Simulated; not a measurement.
# Pd2Ti, r2SCAN: a self-consistent calculation at fixed positions

Program: an electronic-structure code (development build), plane waves with its own PAW datasets. The cell is a known structure type with other elements put in, then strained and with its atoms displaced. It was generated, and needn't be a real material.

## Input

Lengths are in Å, energies in eV and positions fractional. Keys for the starting density, mixing and convergence are left out.

```yaml
crystal:
  lattice:
    - [-0.02866, 3.215549, 0.046714]
    - [3.30775, -0.02866, 0.062022]
    - [1.563838, 1.536424, -3.963579]
  atoms:
    - { symbol: Pd, position: [0.335453, 0.329877, 0.337526] }
    - { symbol: Pd, position: [0.681611, 0.67821, 0.658195] }
    - { symbol: Ti, position: [0.006167, 0.993957, 0.008909] }
kpoints:
  mp_grid: { grid: [6, 6, 5], shift: [0.5, 0.5, 0.5] }
magnetization:
  spin_polarized: false
scf:
  occupations: { method: fermi_dirac, width: 0.1435 }
  lower_state_search: "off"
hamiltonian:
  pseudopotentials: { kind: paw }
  xc: r2scan
basis:
  ecutwfc: 500
```

## Result

- Free energy: -16477.5567 eV per cell, -5492.5189 eV per atom (its zero depends on the PAW datasets)
- Energy extrapolated to zero smearing: -16477.4973 eV per cell
- Valence electrons: 48
- k-points at the start of the run: 90
- Spin: not polarised

Electrons near each atom are the smooth valence density's integral over a sphere (radii in Å: Pd 1.40, Ti 1.40). The spheres may overlap, only waves up to 11 Å⁻¹ are summed, and the values aren't ionic charges.

| Atom | Electrons |
|---|---|
| Pd 1 | 17.66 |
| Pd 2 | 17.64 |
| Ti 3 | 11.04 |

Long-wave Fourier components of the smooth valence density, as its integral over the cell times exp(-iG·r), in electrons:

| h k l | d, Å | Re | Im |
|---|---|---|---|
| 0 0 1 | 4.014 | -6.12 | -0.70 |
| 0 1 0 | 3.098 | -3.56 | 0.57 |
| 0 1 1 | 3.017 | -4.63 | 0.01 |
| 1 0 0 | 3.014 | -3.62 | 0.31 |
| 1 0 1 | 2.954 | -4.43 | -0.22 |
| 1 -1 0 | 2.326 | 23.8 | -0.95 |
| 1 1 1 | 2.284 | 23.3 | -1.48 |
| 0 1 -1 | 2.120 | 21.1 | -0.14 |
| 1 0 -1 | 2.087 | 20.6 | -0.97 |
| 0 1 2 | 2.042 | 20.1 | -0.33 |
| 1 0 2 | 2.028 | 19.8 | -1.12 |
| 1 1 0 | 2.026 | -3.74 | 0.68 |
| 1 -1 1 | 2.017 | -3.27 | -0.53 |
| 1 -1 -1 | 2.008 | -3.02 | 0.23 |

This state isn't known to be the ground state.
